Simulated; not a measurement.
# N2Te2U2, PBE +U: a self-consistent calculation at fixed positions

Program: an electronic-structure code (development build), plane waves with its own PAW datasets. The cell matches entry 9008333 of the Crystallography Open Database, at 1.050 times its volume per atom. It carries a charge of +2 e.

## Input

Lengths are in Å, energies in eV and positions fractional. Keys for the starting density, mixing and convergence are left out.

```yaml
crystal:
  lattice:
    - [3.99337332, 0.0, 0.0]
    - [0.0, 3.99337332, 0.0]
    - [0.0, 0.0, 7.74179806]
  atoms:
    - { symbol: "N", position: [0.0, 0.0, 0.0], spin: 0.0 }
    - { symbol: "N", position: [0.5, 0.5, 0.0], spin: 0.0 }
    - { symbol: Te, position: [0.5, 0.0, 0.624], spin: 0.0 }
    - { symbol: Te, position: [0.0, 0.5, 0.376], spin: 0.0 }
    - { symbol: U, position: [0.5, 0.0, 0.165], spin: 2.0 }
    - { symbol: U, position: [0.0, 0.5, 0.835], spin: 2.0 }
kpoints:
  mp_grid: { grid: [5, 5, 3], shift: [0.0, 0.0, 0.5] }
magnetization:
  spin_polarized: true
scf:
  occupations: { method: cold, width: 0.0768 }
hamiltonian:
  pseudopotentials: { kind: paw }
  xc: pbe
  hubbard:
    projectors: all-electron-ortho-atomic
    sites: [{ species: U, l: f, u_eff: 6.79 }]
total_charge: 2
basis:
  ecutwfc: 420
```

## Result

- Free energy: -42936.2239 eV per cell, -7156.0373 eV per atom (its zero depends on the PAW datasets)
- Energy extrapolated to zero smearing: -42936.2249 eV per cell
- Valence electrons: 68
- k-points at the start of the run: 38 (the crystal's symmetry wasn't imposed)
- Spin: collinear
- Total spin moment of the cell: about 2.9 μB

Electrons near each atom are the smooth valence density's integral over a sphere (radii in Å: N 1.02, Te 1.40, U 1.40). The spheres may overlap, only waves up to 11 Å⁻¹ are summed, and the values aren't ionic charges. The spin moments are the program's own, from other spheres that don't overlap.

| Atom | Electrons | Spin moment, μB |
|---|---|---|
| N 1 | 4.78 | -0.29 |
| N 2 | 4.78 | -0.29 |
| Te 3 | 13.86 | -0.15 |
| Te 4 | 13.86 | -0.15 |
| U 5 | 10.64 | 1.65 |
| U 6 | 10.64 | 1.65 |

Long-wave Fourier components of the smooth valence density, as the integral over the cell of the density times exp(-iG·r), in electrons:

| h k l | d, Å | Re | Im |
|---|---|---|---|
| 0 0 1 | 7.742 | 0.96 | 0.00 |
| 0 0 2 | 3.871 | 1.19 | 0.00 |
| 0 1 1 | 3.549 | 0.00 | 3.21 |
| 0 1 -1 | 3.549 | 0.00 | -3.21 |
| 1 0 1 | 3.549 | 0.00 | -3.21 |
| 1 0 -1 | 3.549 | 0.00 | 3.21 |
| 1 1 0 | 2.824 | -20.7 | 0.00 |
| 1 -1 0 | 2.824 | -20.7 | 0.00 |
| 0 1 2 | 2.779 | 0.00 | -25.6 |
| 0 1 -2 | 2.779 | 0.00 | 25.6 |
| 1 0 2 | 2.779 | 0.00 | 25.6 |
| 1 0 -2 | 2.779 | 0.00 | -25.6 |
| 1 1 1 | 2.653 | 13.6 | 0.00 |
| 1 1 -1 | 2.653 | 13.6 | 0.00 |

This state isn't known to be the ground state. An open f shell has many self-consistent states, and a run often ends in a higher one.
